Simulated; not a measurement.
# NaScO2, r2SCAN: a self-consistent calculation at fixed positions

Program: an electronic-structure code (development build), plane waves with its own PAW datasets. The cell is disordered. It was generated, and needn't be a real material.

## Input

Lengths are in Å, energies in eV and positions fractional. Keys for the starting density, mixing and convergence are left out.

```yaml
crystal:
  lattice:
    - [3.373476, -1.187222, 0.53463]
    - [0.445842, 3.842306, 0.148104]
    - [-0.615697, -0.095189, 3.853116]
  atoms:
    - { symbol: Na, position: [0.922898, 0.803366, 0.702458] }
    - { symbol: Sc, position: [0.297069, 0.389734, 0.127751] }
    - { symbol: O, position: [0.58489, 0.248589, 0.631121] }
    - { symbol: O, position: [0.718999, 0.06193, 0.256275] }
kpoints:
  mp_grid: { grid: [5, 5, 5], shift: [0.5, 0.5, 0.0] }
magnetization:
  spin_polarized: false
scf:
  occupations: { method: fermi_dirac }
  lower_state_search: "off"
hamiltonian:
  pseudopotentials: { kind: paw }
  xc: r2scan
basis:
  ecutwfc: 500
```

## Result

- Free energy: -4765.7287 eV per cell, -1191.4322 eV per atom (its zero depends on the PAW datasets)
- Energy extrapolated to zero smearing: -4765.7172 eV per cell
- Valence electrons: 32
- k-points at the start of the run: 63
- Spin: not polarised

Electrons near each atom are the smooth valence density's integral over a sphere (radii in Å: Na 1.40, Sc 1.40, O 0.95). The spheres may overlap, only waves up to 11 Å⁻¹ are summed, and the values aren't ionic charges.

| Atom | Electrons |
|---|---|
| Na 1 | 8.60 |
| Sc 2 | 9.45 |
| O 3 | 5.60 |
| O 4 | 5.60 |

Long-wave Fourier components of the smooth valence density, as the integral over the cell of the density times exp(-iG·r), in electrons:

| h k l | d, Å | Re | Im |
|---|---|---|---|
| 0 0 1 | 3.903 | -0.56 | 0.29 |
| 0 1 0 | 3.782 | 1.50 | -4.95 |
| 1 0 0 | 3.533 | -1.04 | 3.97 |
| 1 -1 0 | 2.909 | 5.45 | -1.25 |
| 0 1 -1 | 2.721 | 3.09 | -2.83 |
| 0 1 1 | 2.712 | -10.6 | -0.17 |
| 1 0 1 | 2.627 | -4.59 | -1.45 |
| 1 0 -1 | 2.612 | 3.79 | -10.6 |
| 1 1 0 | 2.345 | -0.30 | 17.1 |
| 1 -1 1 | 2.341 | 14.1 | 6.83 |
| 1 -1 -1 | 2.324 | -8.35 | 3.30 |
| 1 1 1 | 2.012 | -3.18 | 0.20 |
| 1 1 -1 | 2.008 | -0.57 | -1.61 |
| 0 0 2 | 1.952 | -7.64 | -9.67 |

This state isn't known to be the ground state.
